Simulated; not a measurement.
# Ba2YbReO6, BLYP: a self-consistent calculation at fixed positions

Program: an electronic-structure code (development build), plane waves with its own PAW datasets. The cell is strained, with displaced atoms. It was generated, and needn't be a real material.

## Input

Lengths are in Å, energies in eV and positions fractional. Keys for the starting density, mixing and convergence are left out.

```yaml
crystal:
  lattice:
    - [-0.161472, 4.232328, 4.236109]
    - [4.15875, -0.119136, 4.193772]
    - [4.184524, 4.215766, -0.14491]
  atoms:
    - { symbol: Ba, position: [0.261504, 0.246212, 0.251552] }
    - { symbol: Ba, position: [0.728171, 0.762705, 0.743865] }
    - { symbol: Yb, position: [0.504295, 0.490867, 0.49728] }
    - { symbol: Re, position: [0.010725, 0.999146, 0.996805] }
    - { symbol: O, position: [0.753801, 0.253134, 0.250333] }
    - { symbol: O, position: [0.246078, 0.747532, 0.243949] }
    - { symbol: O, position: [0.257668, 0.741471, 0.754405] }
    - { symbol: O, position: [0.748579, 0.252864, 0.75347] }
    - { symbol: O, position: [0.256521, 0.249459, 0.74327] }
    - { symbol: O, position: [0.757435, 0.751901, 0.243937] }
kpoints:
  mp_grid: { grid: [4, 4, 4], shift: [0.0, 0.5, 0.5] }
magnetization:
  spin_polarized: false
scf:
  occupations: { method: fermi_dirac, width: 0.1193 }
  lower_state_search: "off"
hamiltonian:
  pseudopotentials: { kind: paw }
  xc: blyp
basis:
  ecutwfc: 420
```

## Result

- Free energy: -40073.6636 eV per cell, -4007.3664 eV per atom (its zero depends on the PAW datasets)
- Energy extrapolated to zero smearing: -40073.4737 eV per cell
- Valence electrons: 95
- k-points at the start of the run: 32
- Spin: not polarised

Electrons near each atom are the smooth valence density's integral over a sphere (radii in Å: Ba 1.40, Yb 1.40, Re 1.40, O 0.95). The spheres may overlap, only waves up to 11 Å⁻¹ are summed, and the values aren't ionic charges.

| Atom | Electrons |
|---|---|
| Ba 1 | 7.34 |
| Ba 2 | 7.34 |
| Yb 3 | 22.56 |
| Re 4 | 13.38 |
| O 5 | 5.66 |
| O 6 | 5.65 |
| O 7 | 5.64 |
| O 8 | 5.64 |
| O 9 | 5.66 |
| O 10 | 5.63 |

Long-wave Fourier components of the smooth valence density, as the integral over the cell of the density times exp(-iG·r), in electrons:

| h k l | d, Å | Re | Im |
|---|---|---|---|
| 1 0 0 | 5.020 | -10.2 | -0.23 |
| 0 0 1 | 4.993 | -8.66 | -0.11 |
| 0 1 0 | 4.953 | -8.62 | -1.13 |
| 1 1 1 | 4.772 | -7.23 | -1.36 |
| 1 1 0 | 4.283 | 29.4 | 0.35 |
| 1 0 1 | 4.281 | 29.5 | -2.07 |
| 0 1 1 | 4.248 | 29.3 | 2.29 |
| 1 0 -1 | 3.085 | 22.8 | -0.27 |
| 0 1 -1 | 3.067 | 22.7 | 1.04 |
| 1 -1 0 | 3.066 | 22.6 | -1.61 |
| 2 1 1 | 2.991 | 21.9 | -0.72 |
| 1 1 2 | 2.967 | 21.9 | 1.55 |
| 1 2 1 | 2.951 | 21.7 | 1.81 |
| 1 1 -1 | 2.623 | -8.02 | -0.76 |

This state isn't known to be the ground state.
